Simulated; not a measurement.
# Ca2Pd2O8, a composed functional: a self-consistent calculation at fixed positions

Program: an electronic-structure code (development build), plane waves with its own PAW datasets. The cell is a known structure type with other elements put in, then strained and with its atoms displaced. It was generated, and needn't be a real material.

## Input

Lengths are in Å, energies in eV and positions fractional. Keys for the starting density, mixing and convergence are left out.

```yaml
crystal:
  lattice:
    - [-3.650963, 3.717475, 3.313756]
    - [3.560877, -3.61508, 3.093648]
    - [3.760326, 3.724443, -3.196664]
  atoms:
    - { symbol: Ca, position: [0.004745, 0.00524, 0.003153] }
    - { symbol: Ca, position: [0.736703, 0.23868, 0.490923] }
    - { symbol: Pd, position: [0.49935, 0.493159, 0.988375] }
    - { symbol: Pd, position: [0.240446, 0.740707, 0.491446] }
    - { symbol: O, position: [0.502394, 0.333426, 0.168503] }
    - { symbol: O, position: [0.086641, 0.420855, 0.328558] }
    - { symbol: O, position: [0.168766, 0.327364, 0.830604] }
    - { symbol: O, position: [0.095375, 0.770184, 0.67434] }
    - { symbol: O, position: [0.228106, 0.908533, 0.327614] }
    - { symbol: O, position: [0.653977, 0.49642, 0.827392] }
    - { symbol: O, position: [0.598906, 0.920648, 0.679352] }
    - { symbol: O, position: [0.653481, 0.819121, 0.154237] }
kpoints:
  mp_grid: { grid: [4, 4, 4], shift: [0.0, 0.5, 0.5] }
magnetization:
  spin_polarized: false
scf:
  occupations: { method: gaussian, width: 0.0275 }
  lower_state_search: "off"
hamiltonian:
  pseudopotentials: { kind: paw }
  xc: { exchange: { pbe: 0.47, rpbe: 0.53 }, correlation: pbe }
basis:
  ecutwfc: 420
```

## Result

- Free energy: -22120.0607 eV per cell, -1843.3384 eV per atom (its zero depends on the PAW datasets)
- Energy extrapolated to zero smearing: -22120.0607 eV per cell
- Valence electrons: 104
- k-points at the start of the run: 32
- Spin: not polarised

Electrons near each atom are the smooth valence density's integral over a sphere (radii in Å: Ca 1.40, Pd 1.40, O 0.95). The spheres may overlap, only waves up to 11 Å⁻¹ are summed, and the values aren't ionic charges.

| Atom | Electrons |
|---|---|
| Ca 1 | 8.45 |
| Ca 2 | 8.39 |
| Pd 3 | 21.18 |
| Pd 4 | 20.62 |
| O 5 | 5.85 |
| O 6 | 6.06 |
| O 7 | 5.86 |
| O 8 | 5.84 |
| O 9 | 5.90 |
| O 10 | 6.03 |
| O 11 | 5.67 |
| O 12 | 6.00 |

Long-wave Fourier components of the smooth valence density, as its integral over the cell times exp(-iG·r), in electrons:

| h k l | d, Å | Re | Im |
|---|---|---|---|
| 0 0 1 | 5.296 | 1.00 | 0.25 |
| 1 -1 0 | 5.138 | 1.48 | -0.88 |
| 1 0 0 | 4.932 | -10.4 | -11.2 |
| 1 0 -1 | 4.889 | -10.8 | 12.0 |
| 0 1 -1 | 4.776 | -10.5 | -10.9 |
| 0 1 0 | 4.751 | -10.3 | 9.78 |
| 1 -1 1 | 3.718 | 47.5 | 2.72 |
| 1 -1 -1 | 3.658 | 48.3 | -2.31 |
| 1 1 -1 | 3.201 | -0.78 | -2.51 |
| 1 0 1 | 2.992 | -14.8 | 11.3 |
| 2 -1 0 | 2.966 | -14.9 | 12.4 |
| 1 0 -2 | 2.963 | -13.9 | -11.1 |
| 0 1 -2 | 2.953 | -12.6 | 14.3 |
| 2 -1 -1 | 2.941 | -12.7 | -11.1 |

This state isn't known to be the ground state.
